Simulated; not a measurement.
# Sc6Os2C8, revPBE: a self-consistent calculation at fixed positions

Program: an electronic-structure code (development build), plane waves with its own PAW datasets. The cell matches entry 4302612 of the Crystallography Open Database, at 0.966 times its volume per atom.

## Input

Lengths are in Å, energies in eV and positions fractional. Keys for the starting density, mixing and convergence are left out.

```yaml
crystal:
  lattice:
    - [6.32316053, 2.21673848, 0.0]
    - [6.32316053, -2.21673848, 0.0]
    - [1.70936353, 0.0, -6.34932295]
  atoms:
    - { symbol: Sc, position: [0.5, 0.5, 0.0] }
    - { symbol: Sc, position: [0.5, 0.5, 0.5] }
    - { symbol: Sc, position: [0.18996, 0.18996, 0.9041] }
    - { symbol: Sc, position: [0.81004, 0.81004, 0.0959] }
    - { symbol: Sc, position: [0.19208, 0.19208, 0.4024] }
    - { symbol: Sc, position: [0.80792, 0.80792, 0.5976] }
    - { symbol: Os, position: [0.99968, 0.99968, 0.7379] }
    - { symbol: Os, position: [0.00032, 0.00032, 0.2621] }
    - { symbol: C, position: [0.7906, 0.4662, 0.685] }
    - { symbol: C, position: [0.5338, 0.2094, 0.315] }
    - { symbol: C, position: [0.2094, 0.5338, 0.315] }
    - { symbol: C, position: [0.4662, 0.7906, 0.685] }
    - { symbol: C, position: [0.5326, 0.2088, 0.814] }
    - { symbol: C, position: [0.7912, 0.4674, 0.186] }
    - { symbol: C, position: [0.4674, 0.7912, 0.186] }
    - { symbol: C, position: [0.2088, 0.5326, 0.814] }
kpoints:
  mp_grid: { grid: [4, 4, 3], shift: [0.5, 0.5, 0.0] }
magnetization:
  spin_polarized: false
scf:
  occupations: { method: fermi_dirac }
  lower_state_search: "off"
hamiltonian:
  pseudopotentials: { kind: paw }
  xc: revpbe
basis:
  ecutwfc: 420
```

## Result

- Free energy: -37642.7077 eV per cell, -2352.6692 eV per atom (its zero depends on the PAW datasets)
- Energy extrapolated to zero smearing: -37642.6445 eV per cell
- Valence electrons: 130
- k-points at the start of the run: 16
- Spin: not polarised

Electrons near each atom are the smooth valence density's integral over a sphere (radii in Å: Sc 1.40, Os 1.40, C 1.06). The spheres may overlap, only waves up to 11 Å⁻¹ are summed, and the values aren't ionic charges.

| Atom | Electrons |
|---|---|
| Sc 1 | 10.09 |
| Sc 2 | 10.20 |
| Sc 3 | 9.97 |
| Sc 4 | 9.97 |
| Sc 5 | 10.01 |
| Sc 6 | 10.01 |
| Os 7 | 15.24 |
| Os 8 | 15.24 |
| C 9 | 4.20 |
| C 10 | 4.20 |
| C 11 | 4.20 |
| C 12 | 4.20 |
| C 13 | 4.20 |
| C 14 | 4.20 |
| C 15 | 4.20 |
| C 16 | 4.20 |

Long-wave Fourier components of the smooth valence density, as its integral over the cell times exp(-iG·r), in electrons:

| h k l | d, Å | Re | Im |
|---|---|---|---|
| 0 0 1 | 6.349 | -2.10 | 0.00 |
| 1 1 0 | 6.106 | 17.3 | 0.00 |
| 1 1 1 | 5.115 | -1.90 | 0.00 |
| 0 1 0 | 4.167 | 10.5 | 0.00 |
| 1 0 0 | 4.167 | 10.5 | 0.00 |
| 1 1 -1 | 3.921 | -1.60 | 0.00 |
| 0 1 1 | 3.635 | -1.60 | 0.00 |
| 1 0 1 | 3.635 | -1.60 | 0.00 |
| 0 1 -1 | 3.350 | -1.17 | 0.00 |
| 1 0 -1 | 3.350 | -1.17 | 0.00 |
| 0 0 2 | 3.175 | -10.1 | 0.00 |
| 1 1 2 | 3.175 | -9.30 | 0.00 |
| 2 2 1 | 3.082 | -1.80 | 0.00 |
| 2 2 0 | 3.053 | 14.7 | 0.00 |

This state isn't known to be the ground state.
